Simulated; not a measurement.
# PdSe2, PBE with spin-orbit coupling: a self-consistent calculation at fixed positions

Program: an electronic-structure code (development build), plane waves with its own PAW datasets. The cell is a known structure type with other elements put in, at an estimated volume. It was generated, and needn't be a real material.

## Input

Lengths are in Å, energies in eV and positions fractional. Keys for the starting density, mixing and convergence are left out.

```yaml
crystal:
  lattice:
    - [3.70538811, 0.0, 0.0]
    - [-1.85269356, 3.20896093, 0.0]
    - [0.0, 0.0, 5.25892168]
  atoms:
    - { symbol: Pd, position: [0.0, 0.0, 0.0], spin: 1, spin_axis: [0.0, 0.0, 1.0] }
    - { symbol: Se, position: [0.33333, 0.66667, 0.2492] }
    - { symbol: Se, position: [0.66667, 0.33333, 0.7508] }
kpoints:
  mp_grid: { grid: [6, 6, 4], shift: [0.0, 0.0, 0.0] }
magnetization:
  noncollinear: true
  spin_orbit: true
scf:
  occupations: { method: fermi_dirac }
hamiltonian:
  pseudopotentials: { kind: paw_fr }
  xc: pbe
basis:
  ecutwfc: 420
```

## Result

- Free energy: -17914.2191 eV per cell, -5971.4064 eV per atom (its zero depends on the PAW datasets)
- Energy extrapolated to zero smearing: -17914.2023 eV per cell
- Valence electrons: 50
- k-points at the start of the run: 24
- Spin: spinor wavefunctions, with every site's spin moment under 0.01 μB

Electrons near each atom are the smooth valence density's integral over a sphere (radii in Å: Pd 1.40, Se 1.40). The spheres may overlap, only waves up to 11 Å⁻¹ are summed, and the values aren't ionic charges.

| Atom | Electrons |
|---|---|
| Pd 1 | 17.47 |
| Se 2 | 15.00 |
| Se 3 | 15.00 |

Long-wave Fourier components of the smooth valence density, as the integral over the cell of the density times exp(-iG·r), in electrons:

| h k l | d, Å | Re | Im |
|---|---|---|---|
| 0 0 1 | 5.259 | 15.5 | 0.00 |
| 1 0 0 | 3.209 | 0.91 | 0.00 |
| 1 -1 0 | 3.209 | 0.91 | 0.00 |
| 0 1 0 | 3.209 | 0.91 | 0.00 |
| 0 1 1 | 2.739 | 28.3 | 0.00 |
| 0 1 -1 | 2.739 | -6.98 | 0.00 |
| 1 0 1 | 2.739 | -6.98 | 0.00 |
| 1 0 -1 | 2.739 | 28.3 | 0.00 |
| 1 -1 1 | 2.739 | 28.3 | 0.00 |
| 1 -1 -1 | 2.739 | -6.98 | 0.00 |
| 0 0 2 | 2.630 | -9.44 | 0.00 |
| 0 1 2 | 2.034 | 15.5 | 0.00 |
| 0 1 -2 | 2.034 | 15.3 | 0.00 |
| 1 0 2 | 2.034 | 15.3 | 0.00 |

This state isn't known to be the ground state.
